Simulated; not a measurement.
# Sb2Ca4, PBE: a self-consistent calculation at fixed positions

Program: an electronic-structure code (development build), plane waves with its own PAW datasets. The cell matches entry 2106328 of the Crystallography Open Database, at 0.975 times its volume per atom.

## Input

Lengths are in Å, energies in eV and positions fractional. Keys for the starting density, mixing and convergence are left out.

```yaml
crystal:
  lattice:
    - [0.0, 4.651062, 0.0]
    - [4.651062, 0.0, 0.0]
    - [2.325531, 2.325531, -8.126962]
  atoms:
    - { symbol: Sb, position: [0.1322, 0.1322, 0.7356] }
    - { symbol: Ca, position: [0.658, 0.658, 0.684] }
    - { symbol: Ca, position: [0.3238, 0.3238, 0.3524] }
    - { symbol: Ca, position: [0.5, 0.0, 0.0] }
    - { symbol: Ca, position: [0.0, 0.5, 0.0] }
    - { symbol: Sb, position: [0.8549, 0.8549, 0.2902] }
kpoints:
  mp_grid: { grid: [4, 4, 3], shift: [0.5, 0.5, 0.5] }
magnetization:
  spin_polarized: false
scf:
  occupations: { method: fermi_dirac }
  lower_state_search: "off"
hamiltonian:
  pseudopotentials: { kind: paw }
  xc: pbe
basis:
  ecutwfc: 420
```

## Result

- Free energy: -20241.4981 eV per cell, -3373.5830 eV per atom (its zero depends on the PAW datasets)
- Energy extrapolated to zero smearing: -20241.4737 eV per cell
- Valence electrons: 70
- k-points at the start of the run: 16
- Spin: not polarised

Electrons near each atom are the smooth valence density's integral over a sphere (radii in Å: Sb 1.40, Ca 1.40). The spheres may overlap, only waves up to 11 Å⁻¹ are summed, and the values aren't ionic charges.

| Atom | Electrons |
|---|---|
| Sb 1 | 13.28 |
| Ca 2 | 8.42 |
| Ca 3 | 8.40 |
| Ca 4 | 8.53 |
| Ca 5 | 8.53 |
| Sb 6 | 13.22 |

Long-wave Fourier components of the smooth valence density, as the integral over the cell of the density times exp(-iG·r), in electrons:

| h k l | d, Å | Re | Im |
|---|---|---|---|
| 0 0 1 | 8.127 | 4.33 | 1.40 |
| 0 1 0 | 4.472 | 7.62 | 0.20 |
| 0 1 1 | 4.472 | 7.62 | -0.20 |
| 1 0 0 | 4.472 | 7.62 | 0.20 |
| 1 0 1 | 4.472 | 7.62 | -0.20 |
| 0 0 2 | 4.064 | -13.2 | 4.95 |
| 0 1 2 | 3.529 | -5.07 | -0.04 |
| 0 1 -1 | 3.529 | -5.07 | 0.04 |
| 1 0 2 | 3.529 | -5.07 | -0.04 |
| 1 0 -1 | 3.529 | -5.07 | 0.04 |
| 1 1 1 | 3.289 | 19.3 | 0.00 |
| 1 -1 0 | 3.289 | 19.3 | 0.00 |
| 1 1 0 | 3.049 | -20.0 | -0.93 |
| 1 1 2 | 3.049 | -20.0 | 0.93 |

This state isn't known to be the ground state.
